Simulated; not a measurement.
# Cd4P6Se2, PBE: a self-consistent calculation at fixed positions

Program: an electronic-structure code (development build), plane waves with its own PAW datasets. The cell is a known structure type with other elements put in, then strained and with its atoms displaced. It was generated, and needn't be a real material.

## Input

Lengths are in Å, energies in eV and positions fractional. Keys for the starting density, mixing and convergence are left out.

```yaml
crystal:
  lattice:
    - [3.909238, 4.467999, 0.088289]
    - [3.88051, -4.442516, 0.111959]
    - [1.197183, 0.024076, -7.437071]
  atoms:
    - { symbol: Cd, position: [0.129728, 0.85249, 0.013426] }
    - { symbol: Cd, position: [0.860167, 0.131926, 0.490213] }
    - { symbol: Cd, position: [0.606567, 0.366264, 0.939096] }
    - { symbol: Cd, position: [0.355442, 0.597152, 0.406977] }
    - { symbol: P, position: [0.153119, 0.078363, 0.704032] }
    - { symbol: P, position: [0.104176, 0.178045, 0.179858] }
    - { symbol: P, position: [0.027508, 0.43464, 0.960228] }
    - { symbol: P, position: [0.469965, 0.041565, 0.473393] }
    - { symbol: P, position: [0.43406, 0.339788, 0.215899] }
    - { symbol: P, position: [0.322287, 0.398403, 0.733298] }
    - { symbol: Se, position: [0.62021, 0.928453, 0.006288] }
    - { symbol: Se, position: [0.902353, 0.588604, 0.498547] }
kpoints:
  mp_grid: { grid: [3, 3, 3], shift: [0.5, 0.5, 0.0] }
magnetization:
  spin_polarized: false
scf:
  occupations: { method: fermi_dirac }
  lower_state_search: "off"
hamiltonian:
  pseudopotentials: { kind: paw }
  xc: pbe
basis:
  ecutwfc: 420
```

## Result

- Free energy: -48487.7982 eV per cell, -4040.6498 eV per atom (its zero depends on the PAW datasets)
- Energy extrapolated to zero smearing: -48487.6789 eV per cell
- Valence electrons: 142
- k-points at the start of the run: 14
- Spin: not polarised

Electrons near each atom are the smooth valence density's integral over a sphere (radii in Å: Cd 1.40, P 1.39, Se 1.40). The spheres may overlap, only waves up to 11 Å⁻¹ are summed, and the values aren't ionic charges.

| Atom | Electrons |
|---|---|
| Cd 1 | 18.86 |
| Cd 2 | 18.93 |
| Cd 3 | 19.12 |
| Cd 4 | 18.93 |
| P 5 | 4.72 |
| P 6 | 4.85 |
| P 7 | 4.61 |
| P 8 | 4.42 |
| P 9 | 5.06 |
| P 10 | 4.83 |
| Se 11 | 14.87 |
| Se 12 | 14.87 |

Long-wave Fourier components of the smooth valence density, as its integral over the cell times exp(-iG·r), in electrons:

| h k l | d, Å | Re | Im |
|---|---|---|---|
| 0 0 1 | 7.465 | 2.65 | -6.09 |
| 1 0 0 | 5.852 | 0.01 | 4.13 |
| 0 1 0 | 5.819 | -2.87 | -1.23 |
| 1 0 1 | 4.859 | -25.9 | -1.15 |
| 0 1 1 | 4.822 | 26.0 | 3.96 |
| 1 -1 0 | 4.455 | -7.58 | 0.32 |
| 0 1 -1 | 4.388 | 8.28 | 2.36 |
| 1 0 -1 | 4.388 | -8.78 | -4.41 |
| 1 1 0 | 3.861 | 30.7 | 12.3 |
| 1 -1 1 | 3.835 | 14.1 | -30.8 |
| 1 -1 -1 | 3.816 | -12.4 | -32.0 |
| 0 0 2 | 3.733 | 67.5 | 20.2 |
| 1 1 1 | 3.633 | 4.23 | -1.10 |
| 1 0 2 | 3.308 | 7.99 | 5.17 |

This state isn't known to be the ground state.
